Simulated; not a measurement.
# H2O2IC2, HSE06: a self-consistent calculation at fixed positions

Program: an electronic-structure code (development build), plane waves with its own PAW datasets. The cell is a known structure type with other elements put in, then strained and with its atoms displaced. It was generated, and needn't be a real material.

## Input

Lengths are in Å, energies in eV and positions fractional. Keys for the starting density, mixing and convergence are left out.

```yaml
crystal:
  lattice:
    - [3.009496, -0.00175, 0.010373]
    - [-1.506258, 2.631472, -0.020765]
    - [0.109079, -0.189165, 31.607586]
  atoms:
    - { symbol: H, position: [0.704128, 0.341107, 0.386351] }
    - { symbol: O, position: [0.643433, 0.350123, 0.41548] }
    - { symbol: I, position: [0.001674, 0.010984, 0.458084] }
    - { symbol: O, position: [0.359268, 0.667745, 0.503597] }
    - { symbol: H, position: [0.362858, 0.667038, 0.530697] }
    - { symbol: C, position: [0.992219, 0.978859, 0.612225] }
    - { symbol: C, position: [0.677398, 0.355696, 0.615517] }
kpoints:
  mp_grid: { grid: [4, 4, 1], shift: [0, 0, 0] }
magnetization:
  spin_polarized: false
scf:
  occupations: { method: methfessel_paxton, width: 0.0247 }
hamiltonian:
  pseudopotentials: { kind: paw }
  xc: hse06
basis:
  ecutwfc: 420
```

## Result

The hybrid ran on the mesh above. Its free energy and density were then corrected to a 7×7×1 mesh, by adding the change that a PBE run showed between the two meshes.

- Free energy: -9171.8859 eV per cell, -1310.2694 eV per atom (its zero depends on the PAW datasets)
- Valence electrons: 39
- k-points at the start of the run: 10
- Spin: not polarised

Electrons near each atom are the smooth valence density's integral over a sphere (radii in Å: H 0.66, O 0.95, I 1.40, C 1.06). The spheres may overlap, only waves up to 11 Å⁻¹ are summed, and the values aren't ionic charges.

| Atom | Electrons |
|---|---|
| H 1 | 1.13 |
| O 2 | 5.98 |
| I 3 | 15.27 |
| O 4 | 6.03 |
| H 5 | 1.39 |
| C 6 | 3.54 |
| C 7 | 3.53 |

Long-wave Fourier components of the smooth valence density, as the integral over the cell of the density times exp(-iG·r), in electrons:

| h k l | d, Å | Re | Im |
|---|---|---|---|
| 0 0 1 | 31.605 | -35.2 | -2.50 |
| 0 0 2 | 15.803 | 25.3 | 6.09 |
| 0 0 3 | 10.535 | -13.2 | -10.8 |
| 0 0 4 | 7.901 | 3.16 | 15.5 |
| 0 0 5 | 6.321 | 2.24 | -18.2 |
| 0 0 6 | 5.268 | -2.85 | 17.4 |
| 0 0 7 | 4.515 | 0.64 | -13.2 |
| 0 0 8 | 3.951 | 1.78 | 6.87 |
| 0 0 9 | 3.512 | -2.50 | -0.77 |
| 0 0 10 | 3.160 | 1.12 | -3.26 |
| 0 0 11 | 2.873 | 1.50 | 4.49 |
| 0 0 12 | 2.634 | -3.95 | -3.53 |
| 0 1 0 | 2.631 | 4.54 | -1.53 |
| 0 1 -1 | 2.624 | -3.06 | 1.21 |

This state isn't known to be the ground state.
